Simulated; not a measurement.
# H4S2, PBE: a self-consistent calculation at fixed positions

Program: an electronic-structure code (development build), plane waves with its own PAW datasets. The cell is a known structure type with other elements put in, at an estimated volume, with no exact symmetry. It was generated, and needn't be a real material.

## Input

Lengths are in Å, energies in eV and positions fractional. Keys for the starting density, mixing and convergence are left out.

```yaml
crystal:
  lattice:
    - [-2.89463076, 5.94865551, 2.97349728]
    - [2.70276617, -0.03509056, 2.85181381]
    - [2.74024831, 2.93342287, -0.0725727]
  atoms:
    - { symbol: H, position: [0.131847, 0.442779, 0.261903] }
    - { symbol: H, position: [0.643633, 0.895024, 0.276412] }
    - { symbol: H, position: [0.351249, 0.155673, 0.820977] }
    - { symbol: H, position: [0.869815, 0.666109, 0.76703] }
    - { symbol: S, position: [0.964144, 0.993322, 0.031224] }
    - { symbol: S, position: [0.504834, 0.505719, 0.98146] }
kpoints:
  mp_grid: { grid: [3, 5, 5], shift: [0.5, 0.0, 0.0] }
magnetization:
  spin_polarized: false
scf:
  occupations: { method: fermi_dirac }
  lower_state_search: "off"
hamiltonian:
  pseudopotentials: { kind: paw }
  xc: pbe
basis:
  ecutwfc: 420
```

## Result

- Free energy: -1859.3558 eV per cell, -309.8926 eV per atom (its zero depends on the PAW datasets)
- Energy extrapolated to zero smearing: -1859.3355 eV per cell
- Valence electrons: 16
- k-points at the start of the run: 38
- Spin: not polarised

Electrons near each atom are the smooth valence density's integral over a sphere (radii in Å: H 0.66, S 1.32). The spheres may overlap, only waves up to 11 Å⁻¹ are summed, and the values aren't ionic charges.

| Atom | Electrons |
|---|---|
| H 1 | 0.38 |
| H 2 | 0.39 |
| H 3 | 0.39 |
| H 4 | 0.39 |
| S 5 | 4.83 |
| S 6 | 4.81 |

Long-wave Fourier components of the smooth valence density, as the integral over the cell of the density times exp(-iG·r), in electrons:

| h k l | d, Å | Re | Im |
|---|---|---|---|
| 1 0 0 | 6.794 | -0.01 | 1.26 |
| 1 0 1 | 3.544 | -0.05 | -0.37 |
| 0 1 0 | 3.469 | -0.07 | 0.44 |
| 2 0 0 | 3.397 | 5.38 | 1.17 |
| 0 0 1 | 3.359 | 6.03 | -0.28 |
| 0 1 1 | 3.312 | 0.12 | -0.81 |
| 1 -1 0 | 3.298 | 5.87 | 0.55 |
| 1 1 1 | 3.245 | 5.73 | 0.37 |
| 2 0 1 | 2.962 | 2.82 | 1.25 |
| 1 1 0 | 2.916 | 2.73 | 1.07 |
| 1 -1 -1 | 2.767 | 2.46 | -0.33 |
| 1 0 -1 | 2.664 | -0.22 | 0.89 |
| 2 1 1 | 2.652 | -0.08 | 0.55 |
| 2 -1 0 | 2.634 | -0.33 | 0.88 |

This state isn't known to be the ground state.
